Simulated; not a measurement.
# Ba2Rh2F8Te, PBE: a self-consistent calculation at fixed positions

Program: an electronic-structure code (development build), plane waves with its own PAW datasets. The cell is a crystal's, with a point defect. It was generated, and needn't be a real material.

## Input

Lengths are in Å, energies in eV and positions fractional. Keys for the starting density, mixing and convergence are left out.

```yaml
crystal:
  lattice:
    - [4.530273, 0.042194, -0.056402]
    - [2.191625, -7.886639, 0.063458]
    - [0.078761, 0.073466, -6.42843]
  atoms:
    - { symbol: Ba, position: [0.159095, 0.695725, 0.247315] }
    - { symbol: Ba, position: [0.824826, 0.286226, 0.738272] }
    - { symbol: Rh, position: [0.401079, 0.171977, 0.276856] }
    - { symbol: Rh, position: [0.597098, 0.830695, 0.782975] }
    - { symbol: F, position: [0.325838, 0.388482, 0.484302] }
    - { symbol: F, position: [0.698084, 0.597836, 0.990865] }
    - { symbol: F, position: [0.326616, 0.322834, 0.0294] }
    - { symbol: F, position: [0.644421, 0.642687, 0.503274] }
    - { symbol: F, position: [0.506276, 0.953011, 0.092417] }
    - { symbol: F, position: [0.453496, 0.049633, 0.587057] }
    - { symbol: F, position: [0.93147, 0.170726, 0.289745] }
    - { symbol: F, position: [0.073019, 0.843695, 0.790563] }
    - { symbol: Te, position: [0.932793, 0.364636, 0.279508] }
kpoints:
  mp_grid: { grid: [4, 3, 3], shift: [0.5, 0.0, 0.0] }
magnetization:
  spin_polarized: false
scf:
  occupations: { method: fermi_dirac }
  lower_state_search: "off"
hamiltonian:
  pseudopotentials: { kind: paw }
  xc: pbe
basis:
  ecutwfc: 420
```

## Result

- Free energy: -38147.7946 eV per cell, -2934.4457 eV per atom (its zero depends on the PAW datasets)
- Energy extrapolated to zero smearing: -38147.6637 eV per cell
- Valence electrons: 126
- k-points at the start of the run: 18
- Spin: not polarised

Electrons near each atom are the smooth valence density's integral over a sphere (radii in Å: Ba 1.40, Rh 1.40, F 0.96, Te 1.40). The spheres may overlap, only waves up to 11 Å⁻¹ are summed, and the values aren't ionic charges.

| Atom | Electrons |
|---|---|
| Ba 1 | 7.29 |
| Ba 2 | 7.34 |
| Rh 3 | 16.60 |
| Rh 4 | 15.83 |
| F 5 | 6.71 |
| F 6 | 6.65 |
| F 7 | 6.73 |
| F 8 | 6.66 |
| F 9 | 6.68 |
| F 10 | 6.66 |
| F 11 | 7.10 |
| F 12 | 6.64 |
| Te 13 | 15.71 |

Long-wave Fourier components of the smooth valence density, as its integral over the cell times exp(-iG·r), in electrons:

| h k l | d, Å | Re | Im |
|---|---|---|---|
| 0 1 0 | 7.905 | 2.74 | -12.9 |
| 0 0 1 | 6.426 | -2.58 | -15.1 |
| 0 1 -1 | 5.043 | 35.1 | -0.05 |
| 0 1 1 | 4.932 | -29.2 | 20.2 |
| 1 0 0 | 4.375 | -18.1 | 3.20 |
| 1 1 0 | 4.333 | -30.1 | -13.7 |
| 0 2 0 | 3.953 | -21.5 | 10.2 |
| 1 0 1 | 3.667 | -14.1 | -6.29 |
| 1 1 1 | 3.621 | -0.42 | 4.69 |
| 1 0 -1 | 3.567 | 12.5 | 11.8 |
| 1 1 -1 | 3.564 | -3.57 | -5.57 |
| 1 -1 0 | 3.466 | -2.55 | 1.37 |
| 1 2 0 | 3.404 | -4.47 | 10.4 |
| 0 2 -1 | 3.401 | 17.5 | 6.31 |

This state isn't known to be the ground state.
